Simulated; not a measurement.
# Ru3Cr, PBE: a self-consistent calculation at fixed positions

Program: an electronic-structure code (development build), plane waves with its own PAW datasets. The cell is a known structure type with other elements put in, at an estimated volume. It was generated, and needn't be a real material.

## Input

Lengths are in Å, energies in eV and positions fractional. Keys for the starting density, mixing and convergence are left out.

```yaml
crystal:
  lattice:
    - [3.811174, 0.0, 0.0]
    - [0.0, 3.811174, 0.0]
    - [0.0, 0.0, 3.811174]
  atoms:
    - { symbol: Ru, position: [0.0, 0.5, 0.5] }
    - { symbol: Ru, position: [0.5, 0.0, 0.5] }
    - { symbol: Ru, position: [0.5, 0.5, 0.0] }
    - { symbol: Cr, position: [0.0, 0.0, 0.0] }
kpoints:
  mp_grid: { grid: [5, 5, 5], shift: [0.0, 0.0, 0.0] }
magnetization:
  spin_polarized: false
scf:
  occupations: { method: fermi_dirac }
  lower_state_search: "off"
hamiltonian:
  pseudopotentials: { kind: paw }
  xc: pbe
basis:
  ecutwfc: 420
```

## Result

- Free energy: -21013.4113 eV per cell, -5253.3528 eV per atom (its zero depends on the PAW datasets)
- Energy extrapolated to zero smearing: -21013.3343 eV per cell
- Valence electrons: 62
- k-points at the start of the run: 10
- Spin: not polarised

Electrons near each atom are the smooth valence density's integral over a sphere (radii in Å: Ru 1.40, Cr 1.40). The spheres may overlap, only waves up to 11 Å⁻¹ are summed, and the values aren't ionic charges.

| Atom | Electrons |
|---|---|
| Ru 1 | 15.32 |
| Ru 2 | 15.32 |
| Ru 3 | 15.32 |
| Cr 4 | 13.59 |

Long-wave Fourier components of the smooth valence density, as its integral over the cell times exp(-iG·r), in electrons:

| h k l | d, Å | Re | Im |
|---|---|---|---|
| 0 0 1 | 3.811 | -0.80 | 0.00 |
| 0 1 0 | 3.811 | -0.80 | 0.00 |
| 1 0 0 | 3.811 | -0.80 | 0.00 |
| 1 1 1 | 2.200 | 27.2 | 0.00 |
| 1 1 -1 | 2.200 | 27.2 | 0.00 |
| 1 -1 1 | 2.200 | 27.2 | 0.00 |
| 1 -1 -1 | 2.200 | 27.2 | 0.00 |
| 0 0 2 | 1.906 | 22.0 | 0.00 |
| 0 2 0 | 1.906 | 22.0 | 0.00 |
| 2 0 0 | 1.906 | 22.0 | 0.00 |
| 0 1 2 | 1.704 | 1.14 | 0.00 |
| 0 1 -2 | 1.704 | 1.14 | 0.00 |
| 0 2 1 | 1.704 | 1.14 | 0.00 |
| 0 2 -1 | 1.704 | 1.14 | 0.00 |

This state isn't known to be the ground state.
